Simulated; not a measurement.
# Ge4Ce2Os2, PBE: a self-consistent calculation at fixed positions

Program: an electronic-structure code (development build), plane waves with its own PAW datasets. The cell is a known structure type with other elements put in, then strained and with its atoms displaced. It was generated, and needn't be a real material.

## Input

Lengths are in Å, energies in eV and positions fractional. Keys for the starting density, mixing and convergence are left out.

```yaml
crystal:
  lattice:
    - [4.401267, 0.06624, 0.03306]
    - [2.069734, -8.496375, 0.060654]
    - [-0.032758, 0.022125, -4.294307]
  atoms:
    - { symbol: Ge, position: [0.40202, 0.086988, 0.794965] }
    - { symbol: Ge, position: [0.520682, 0.900197, 0.18527] }
    - { symbol: Ce, position: [0.06507, 0.803825, 0.805572] }
    - { symbol: Ce, position: [0.936545, 0.193476, 0.263685] }
    - { symbol: Ge, position: [0.743385, 0.516987, 0.807561] }
    - { symbol: Ge, position: [0.277893, 0.493622, 0.239645] }
    - { symbol: Os, position: [0.303684, 0.348907, 0.70746] }
    - { symbol: Os, position: [0.701109, 0.604606, 0.243063] }
kpoints:
  mp_grid: { grid: [4, 2, 4], shift: [0.0, 0.5, 0.5] }
magnetization:
  spin_polarized: false
scf:
  occupations: { method: fermi_dirac }
  lower_state_search: "off"
hamiltonian:
  pseudopotentials: { kind: paw }
  xc: pbe
basis:
  ecutwfc: 420
```

## Result

- Free energy: -53099.9859 eV per cell, -6637.4982 eV per atom (its zero depends on the PAW datasets)
- Energy extrapolated to zero smearing: -53099.7775 eV per cell
- Valence electrons: 112
- k-points at the start of the run: 16
- Spin: not polarised

Electrons near each atom are the smooth valence density's integral over a sphere (radii in Å: Ge 1.40, Ce 1.40, Os 1.40). The spheres may overlap, only waves up to 11 Å⁻¹ are summed, and the values aren't ionic charges.

| Atom | Electrons |
|---|---|
| Ge 1 | 13.41 |
| Ge 2 | 13.21 |
| Ce 3 | 9.33 |
| Ce 4 | 9.31 |
| Ge 5 | 13.99 |
| Ge 6 | 13.61 |
| Os 7 | 15.10 |
| Os 8 | 15.55 |

Long-wave Fourier components of the smooth valence density, as its integral over the cell times exp(-iG·r), in electrons:

| h k l | d, Å | Re | Im |
|---|---|---|---|
| 0 1 0 | 8.526 | -17.6 | -1.18 |
| 0 0 1 | 4.294 | 11.8 | -1.15 |
| 1 0 0 | 4.292 | -17.5 | -4.97 |
| 0 2 0 | 4.263 | 19.3 | -1.21 |
| 1 1 0 | 4.229 | -21.8 | -7.76 |
| 0 1 -1 | 3.852 | -10.4 | 2.77 |
| 0 1 1 | 3.819 | 17.3 | 10.7 |
| 1 -1 0 | 3.532 | 10.3 | -5.66 |
| 1 2 0 | 3.429 | 1.07 | 0.71 |
| 1 0 -1 | 3.054 | -13.2 | 1.57 |
| 0 2 -1 | 3.042 | 10.0 | 3.52 |
| 1 1 -1 | 3.039 | 3.26 | -0.27 |
| 1 0 1 | 3.017 | 4.00 | 5.87 |
| 0 2 1 | 3.009 | 3.02 | -5.33 |

This state isn't known to be the ground state.
